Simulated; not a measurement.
# N2Br2H8, r2SCAN: a self-consistent calculation at fixed positions

Program: an electronic-structure code (development build), plane waves with its own PAW datasets. The cell is strained, with displaced atoms. It was generated, and needn't be a real material.

## Input

Lengths are in Å, energies in eV and positions fractional. Keys for the starting density, mixing and convergence are left out.

```yaml
crystal:
  lattice:
    - [5.773939, 0.176687, -0.171018]
    - [0.176687, 6.036724, -0.041909]
    - [-0.121409, -0.029752, 4.325102]
  atoms:
    - { symbol: "N", position: [0.006163, 0.998681, 0.010439] }
    - { symbol: "N", position: [0.5019, 0.505328, 0.004436] }
    - { symbol: Br, position: [0.001979, 0.480031, 0.464939] }
    - { symbol: Br, position: [0.507672, 0.999976, 0.524727] }
    - { symbol: H, position: [0.987381, 0.149709, 0.150252] }
    - { symbol: H, position: [0.335335, 0.498637, 0.145441] }
    - { symbol: H, position: [0.000729, 0.843231, 0.144554] }
    - { symbol: H, position: [0.648067, 0.493306, 0.130507] }
    - { symbol: H, position: [0.481332, 0.349324, 0.87291] }
    - { symbol: H, position: [0.851434, 0.006395, 0.856998] }
    - { symbol: H, position: [0.503135, 0.639032, 0.857216] }
    - { symbol: H, position: [0.152235, 0.992585, 0.844693] }
kpoints:
  mp_grid: { grid: [3, 3, 4], shift: [0.5, 0.0, 0.5] }
magnetization:
  spin_polarized: false
scf:
  occupations: { method: gaussian, width: 0.0283 }
  lower_state_search: "off"
hamiltonian:
  pseudopotentials: { kind: paw }
  xc: r2scan
basis:
  ecutwfc: 500
```

## Result

- Free energy: -6488.6917 eV per cell, -540.7243 eV per atom (its zero depends on the PAW datasets)
- Energy extrapolated to zero smearing: -6488.6917 eV per cell
- Valence electrons: 32
- k-points at the start of the run: 18
- Spin: not polarised

Electrons near each atom are the smooth valence density's integral over a sphere (radii in Å: N 1.02, Br 1.40, H 0.66). The spheres may overlap, only waves up to 11 Å⁻¹ are summed, and the values aren't ionic charges.

| Atom | Electrons |
|---|---|
| N 1 | 5.39 |
| N 2 | 5.52 |
| Br 3 | 6.09 |
| Br 4 | 6.08 |
| H 5 | 0.81 |
| H 6 | 0.69 |
| H 7 | 0.77 |
| H 8 | 1.02 |
| H 9 | 0.79 |
| H 10 | 0.84 |
| H 11 | 0.90 |
| H 12 | 0.74 |

Long-wave Fourier components of the smooth valence density, as its integral over the cell times exp(-iG·r), in electrons:

| h k l | d, Å | Re | Im |
|---|---|---|---|
| 0 1 0 | 6.028 | 0.00 | -0.59 |
| 1 0 0 | 5.759 | 0.03 | 0.02 |
| 0 0 1 | 4.319 | 2.45 | -0.70 |
| 1 1 0 | 4.293 | 2.15 | -0.45 |
| 1 -1 0 | 4.046 | 2.32 | 0.76 |
| 1 0 -1 | 3.554 | -0.03 | 2.12 |
| 0 1 -1 | 3.530 | -0.08 | -1.46 |
| 0 1 1 | 3.493 | -0.34 | 2.57 |
| 1 0 1 | 3.365 | -0.08 | -2.38 |
| 1 1 -1 | 3.125 | 14.9 | 0.17 |
| 0 2 0 | 3.014 | 14.2 | 0.58 |
| 1 -1 -1 | 3.002 | 14.0 | -0.60 |
| 1 1 1 | 2.971 | 13.9 | -0.10 |
| 1 -1 1 | 2.906 | 13.6 | -0.64 |

This state isn't known to be the ground state.
